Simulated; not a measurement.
# AuTb2Si4Cr6, a composed functional: a self-consistent calculation at fixed positions

Program: an electronic-structure code (development build), plane waves with its own PAW datasets. The cell is a known structure type with other elements put in, then strained and with its atoms displaced. It was generated, and needn't be a real material.

## Input

Lengths are in Å, energies in eV and positions fractional. Keys for the starting density, mixing and convergence are left out.

```yaml
crystal:
  lattice:
    - [1.950925, 3.561158, -0.008932]
    - [-2.015921, 3.598683, 0.001539]
    - [-0.020429, -2.403772, 16.269398]
  atoms:
    - { symbol: Au, position: [0.000217, 0.023579, 0.00395] }
    - { symbol: Tb, position: [0.452617, 0.394271, 0.297953] }
    - { symbol: Tb, position: [0.62375, 0.501265, 0.698823] }
    - { symbol: Si, position: [0.152664, 0.089078, 0.408401] }
    - { symbol: Si, position: [0.917123, 0.848715, 0.587307] }
    - { symbol: Cr, position: [0.692189, 0.663971, 0.048772] }
    - { symbol: Cr, position: [0.310679, 0.363254, 0.957512] }
    - { symbol: Cr, position: [0.7517, 0.826321, 0.43456] }
    - { symbol: Cr, position: [0.151246, 0.238864, 0.557748] }
    - { symbol: Si, position: [0.722288, 0.734963, 0.20203] }
    - { symbol: Si, position: [0.272822, 0.300775, 0.79842] }
    - { symbol: Cr, position: [0.074928, 0.061234, 0.160027] }
    - { symbol: Cr, position: [0.916716, 0.978525, 0.854908] }
kpoints:
  mp_grid: { grid: [5, 5, 2], shift: [0.5, 0.5, 0.0] }
magnetization:
  spin_polarized: false
scf:
  occupations: { method: gaussian, width: 0.2054 }
  lower_state_search: "off"
hamiltonian:
  pseudopotentials: { kind: paw }
  xc:
    exchange: { pbe: { weight: 1.0, kappa: 0.644, mu: 0.1838 } }
    correlation: lda
basis:
  ecutwfc: 420
```

## Result

- Free energy: -56016.4435 eV per cell, -4308.9572 eV per atom (its zero depends on the PAW datasets)
- Energy extrapolated to zero smearing: -56015.8568 eV per cell
- Valence electrons: 157
- k-points at the start of the run: 26
- Spin: not polarised

Electrons near each atom are the smooth valence density's integral over a sphere (radii in Å: Au 1.40, Tb 1.40, Si 1.40, Cr 1.40). The spheres may overlap, only waves up to 11 Å⁻¹ are summed, and the values aren't ionic charges.

| Atom | Electrons |
|---|---|
| Au 1 | 18.57 |
| Tb 2 | 17.01 |
| Tb 3 | 16.99 |
| Si 4 | 3.87 |
| Si 5 | 3.75 |
| Cr 6 | 13.69 |
| Cr 7 | 13.64 |
| Cr 8 | 13.56 |
| Cr 9 | 13.52 |
| Si 10 | 3.75 |
| Si 11 | 3.62 |
| Cr 12 | 13.47 |
| Cr 13 | 13.43 |

Long-wave Fourier components of the smooth valence density, as its integral over the cell times exp(-iG·r), in electrons:

| h k l | d, Å | Re | Im |
|---|---|---|---|
| 0 0 1 | 16.267 | 19.8 | -2.56 |
| 0 0 2 | 8.133 | 18.5 | -0.48 |
| 0 0 3 | 5.422 | 20.8 | 1.30 |
| 0 0 4 | 4.067 | 15.0 | 1.31 |
| 1 1 -1 | 3.570 | 17.1 | -3.39 |
| 1 1 0 | 3.540 | 13.5 | -2.36 |
| 0 1 0 | 3.489 | 4.67 | -11.9 |
| 0 1 -1 | 3.460 | 10.9 | 6.23 |
| 1 1 -2 | 3.437 | 15.4 | -1.85 |
| 1 0 0 | 3.433 | 9.86 | 7.14 |
| 1 0 -1 | 3.411 | 20.7 | -6.79 |
| 0 1 1 | 3.365 | 14.2 | -4.29 |
| 1 1 1 | 3.358 | 23.8 | 3.96 |
| 1 0 1 | 3.308 | 8.89 | 2.14 |

This state isn't known to be the ground state.
